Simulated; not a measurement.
# ThNi2, PBE: a self-consistent calculation at fixed positions

Program: an electronic-structure code (development build), plane waves with its own PAW datasets. The cell is a known structure type with other elements put in, then strained and with its atoms displaced. It was generated, and needn't be a real material.

## Input

Lengths are in Å, energies in eV and positions fractional. Keys for the starting density, mixing and convergence are left out.

```yaml
crystal:
  lattice:
    - [-0.005982, 3.884402, 0.000558]
    - [3.909257, -0.005982, 0.035117]
    - [1.908955, 1.938532, -4.715613]
  atoms:
    - { symbol: Th, position: [0.990327, 0.051401, 0.982811] }
    - { symbol: Ni, position: [0.792585, 0.300078, 0.483483] }
    - { symbol: Ni, position: [0.264319, 0.782939, 0.544682] }
kpoints:
  mp_grid: { grid: [5, 5, 4], shift: [0.0, 0.5, 0.0] }
magnetization:
  spin_polarized: false
scf:
  occupations: { method: fermi_dirac }
  lower_state_search: "off"
hamiltonian:
  pseudopotentials: { kind: paw }
  xc: pbe
basis:
  ecutwfc: 420
```

## Result

- Free energy: -24912.6708 eV per cell, -8304.2236 eV per atom (its zero depends on the PAW datasets)
- Energy extrapolated to zero smearing: -24912.6227 eV per cell
- Valence electrons: 48
- k-points at the start of the run: 51
- Spin: not polarised

Electrons near each atom are the smooth valence density's integral over a sphere (radii in Å: Th 1.40, Ni 1.38). The spheres may overlap, only waves up to 11 Å⁻¹ are summed, and the values aren't ionic charges.

| Atom | Electrons |
|---|---|
| Th 1 | 8.49 |
| Ni 2 | 17.36 |
| Ni 3 | 17.40 |

Long-wave Fourier components of the smooth valence density, as the integral over the cell of the density times exp(-iG·r), in electrons:

| h k l | d, Å | Re | Im |
|---|---|---|---|
| 0 0 1 | 4.733 | -24.1 | 3.60 |
| 0 1 0 | 3.636 | 3.43 | -1.27 |
| 1 0 0 | 3.594 | 7.77 | -0.18 |
| 1 0 1 | 3.593 | 8.05 | 0.06 |
| 0 1 1 | 3.590 | 1.19 | 0.32 |
| 1 -1 0 | 2.760 | -22.9 | -0.92 |
| 1 1 1 | 2.751 | -19.2 | 12.6 |
| 0 1 -1 | 2.477 | 8.05 | -2.02 |
| 1 0 -1 | 2.450 | -4.41 | 0.47 |
| 1 0 2 | 2.449 | -4.41 | 3.11 |
| 0 1 2 | 2.434 | 9.37 | -3.58 |
| 1 -1 1 | 2.397 | 25.5 | 0.85 |
| 1 1 0 | 2.392 | 23.5 | -10.6 |
| 1 -1 -1 | 2.371 | 24.8 | 4.55 |

This state isn't known to be the ground state. Spin polarisation was switched off, and a magnetic state may lie much lower.
